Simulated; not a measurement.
# Li2P2H4O4, RPBE: a self-consistent calculation at fixed positions

Program: an electronic-structure code (development build), plane waves with its own PAW datasets. The cell is disordered. It was generated, and needn't be a real material.

## Input

Lengths are in Å, energies in eV and positions fractional. Keys for the starting density, mixing and convergence are left out.

```yaml
crystal:
  lattice:
    - [6.08571, -0.76465, 0.833693]
    - [-0.388698, 5.128593, -0.591137]
    - [0.559368, 0.684913, 5.546856]
  atoms:
    - { symbol: Li, position: [0.549085, 0.681631, 0.977543] }
    - { symbol: Li, position: [0.112842, 0.019402, 0.202933] }
    - { symbol: P, position: [0.362117, 0.753959, 0.520447] }
    - { symbol: P, position: [0.023934, 0.498545, 0.941777] }
    - { symbol: H, position: [0.746098, 0.136952, 0.221443] }
    - { symbol: H, position: [0.161316, 0.327427, 0.528465] }
    - { symbol: H, position: [0.636779, 0.125378, 0.518889] }
    - { symbol: H, position: [0.446411, 0.240179, 0.407147] }
    - { symbol: O, position: [0.3397, 0.258321, 0.757566] }
    - { symbol: O, position: [0.66266, 0.210441, 0.849794] }
    - { symbol: O, position: [0.95633, 0.021836, 0.717457] }
    - { symbol: O, position: [0.874301, 0.631804, 0.551062] }
kpoints:
  mp_grid: { grid: [3, 4, 4], shift: [0.5, 0.0, 0.0] }
magnetization:
  spin_polarized: false
scf:
  occupations: { method: fermi_dirac }
  lower_state_search: "off"
hamiltonian:
  pseudopotentials: { kind: paw }
  xc: rpbe
basis:
  ecutwfc: 420
```

## Result

- Free energy: -4247.7826 eV per cell, -353.9819 eV per atom (its zero depends on the PAW datasets)
- Energy extrapolated to zero smearing: -4247.6612 eV per cell
- Valence electrons: 44
- k-points at the start of the run: 26
- Spin: not polarised

Electrons near each atom are the smooth valence density's integral over a sphere (radii in Å: Li 1.40, P 1.39, H 0.66, O 0.95). The spheres may overlap, only waves up to 11 Å⁻¹ are summed, and the values aren't ionic charges.

| Atom | Electrons |
|---|---|
| Li 1 | 2.22 |
| Li 2 | 2.25 |
| P 3 | 3.77 |
| P 4 | 3.68 |
| H 5 | 0.47 |
| H 6 | 0.42 |
| H 7 | 0.41 |
| H 8 | 0.44 |
| O 9 | 5.25 |
| O 10 | 5.22 |
| O 11 | 5.19 |
| O 12 | 5.20 |

Long-wave Fourier components of the smooth valence density, as its integral over the cell times exp(-iG·r), in electrons:

| h k l | d, Å | Re | Im |
|---|---|---|---|
| 1 0 0 | 5.900 | 3.25 | 1.87 |
| 0 0 1 | 5.478 | -2.39 | 15.9 |
| 0 1 0 | 5.054 | 1.61 | -5.00 |
| 1 0 1 | 4.547 | -4.48 | 1.52 |
| 1 -1 0 | 4.330 | 1.83 | -4.09 |
| 0 1 1 | 3.808 | 6.97 | -4.57 |
| 1 0 -1 | 3.634 | -1.10 | 0.39 |
| 0 1 -1 | 3.628 | -6.21 | -6.59 |
| 1 -1 1 | 3.616 | -0.47 | 6.29 |
| 1 1 0 | 3.483 | 0.13 | 4.22 |
| 1 -1 -1 | 3.214 | -3.52 | 0.22 |
| 1 1 1 | 3.185 | -2.68 | -0.07 |
| 2 0 0 | 2.950 | 2.23 | 4.23 |
| 2 0 1 | 2.876 | -4.44 | -8.43 |

This state isn't known to be the ground state.
